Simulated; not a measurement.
# Te4Ni6, r2SCAN +U: a self-consistent calculation at fixed positions

Program: an electronic-structure code (development build), plane waves with its own PAW datasets. The cell matches entry 1533591 of the Crystallography Open Database, at 0.973 times its volume per atom.

## Input

Lengths are in Å, energies in eV and positions fractional. Keys for the starting density, mixing and convergence are left out.

```yaml
crystal:
  lattice:
    - [7.469947, 0.0, 0.0]
    - [0.0, 3.759054, 0.0]
    - [-0.122035, 0.0, 6.031937]
  atoms:
    - { symbol: Te, position: [0.6212, 0.25, 0.7126] }
    - { symbol: Te, position: [0.3788, 0.75, 0.2874] }
    - { symbol: Ni, position: [0.633, 0.25, 0.298] }
    - { symbol: Ni, position: [0.367, 0.75, 0.702] }
    - { symbol: Te, position: [0.1181, 0.25, 0.7158] }
    - { symbol: Te, position: [0.8819, 0.75, 0.2842] }
    - { symbol: Ni, position: [0.873, 0.25, 0.992] }
    - { symbol: Ni, position: [0.127, 0.75, 0.008] }
    - { symbol: Ni, position: [0.373, 0.25, 0.007] }
    - { symbol: Ni, position: [0.627, 0.75, 0.993] }
kpoints:
  mp_grid: { grid: [3, 5, 3], shift: [0.0, 0.0, 0.5] }
magnetization:
  spin_polarized: false
scf:
  occupations: { method: fermi_dirac, width: 0.0166 }
  lower_state_search: "off"
hamiltonian:
  pseudopotentials: { kind: paw }
  xc: r2scan
  hubbard:
    projectors: all-electron-ortho-atomic
    sites: [{ species: Ni, l: d, u_eff: 6.39 }]
basis:
  ecutwfc: 500
```

## Result

- Free energy: -63036.5613 eV per cell, -6303.6561 eV per atom (its zero depends on the PAW datasets)
- Energy extrapolated to zero smearing: -63036.5569 eV per cell
- Valence electrons: 172
- k-points at the start of the run: 15
- Spin: not polarised

Electrons near each atom are the smooth valence density's integral over a sphere (radii in Å: Te 1.40, Ni 1.38). The spheres may overlap, only waves up to 11 Å⁻¹ are summed, and the values aren't ionic charges.

| Atom | Electrons |
|---|---|
| Te 1 | 14.25 |
| Te 2 | 14.25 |
| Ni 3 | 17.91 |
| Ni 4 | 17.91 |
| Te 5 | 14.19 |
| Te 6 | 14.19 |
| Ni 7 | 17.97 |
| Ni 8 | 17.97 |
| Ni 9 | 18.05 |
| Ni 10 | 18.05 |

Eigenvalues of the Hubbard occupation matrices (for one spin):

- Ni 3 3d: 0.80 0.89 0.95 0.96 0.97
- Ni 4 3d: 0.80 0.89 0.95 0.96 0.97
- Ni 7 3d: 0.86 0.90 0.92 0.94 0.95
- Ni 8 3d: 0.86 0.90 0.92 0.94 0.95
- Ni 9 3d: 0.86 0.89 0.94 0.95 0.95
- Ni 10 3d: 0.86 0.89 0.94 0.95 0.95

Long-wave Fourier components of the smooth valence density, as its integral over the cell times exp(-iG·r), in electrons:

| h k l | d, Å | Re | Im |
|---|---|---|---|
| 1 0 0 | 7.468 | -22.6 | 0.00 |
| 0 0 1 | 6.032 | 44.7 | 0.00 |
| 1 0 -1 | 4.740 | -13.6 | 0.00 |
| 1 0 1 | 4.647 | 26.8 | 0.00 |
| 2 0 0 | 3.734 | -1.57 | 0.00 |
| 1 1 0 | 3.358 | 21.7 | 0.00 |
| 1 -1 0 | 3.358 | -21.7 | 0.00 |
| 2 0 -1 | 3.204 | -12.4 | 0.00 |
| 0 1 1 | 3.190 | 11.5 | 0.00 |
| 0 1 -1 | 3.190 | -11.5 | 0.00 |
| 2 0 1 | 3.147 | 9.73 | 0.00 |
| 0 0 2 | 3.016 | -1.46 | 0.00 |
| 1 1 -1 | 2.945 | -25.9 | 0.00 |
| 1 -1 -1 | 2.945 | 25.9 | 0.00 |

This state isn't known to be the ground state.
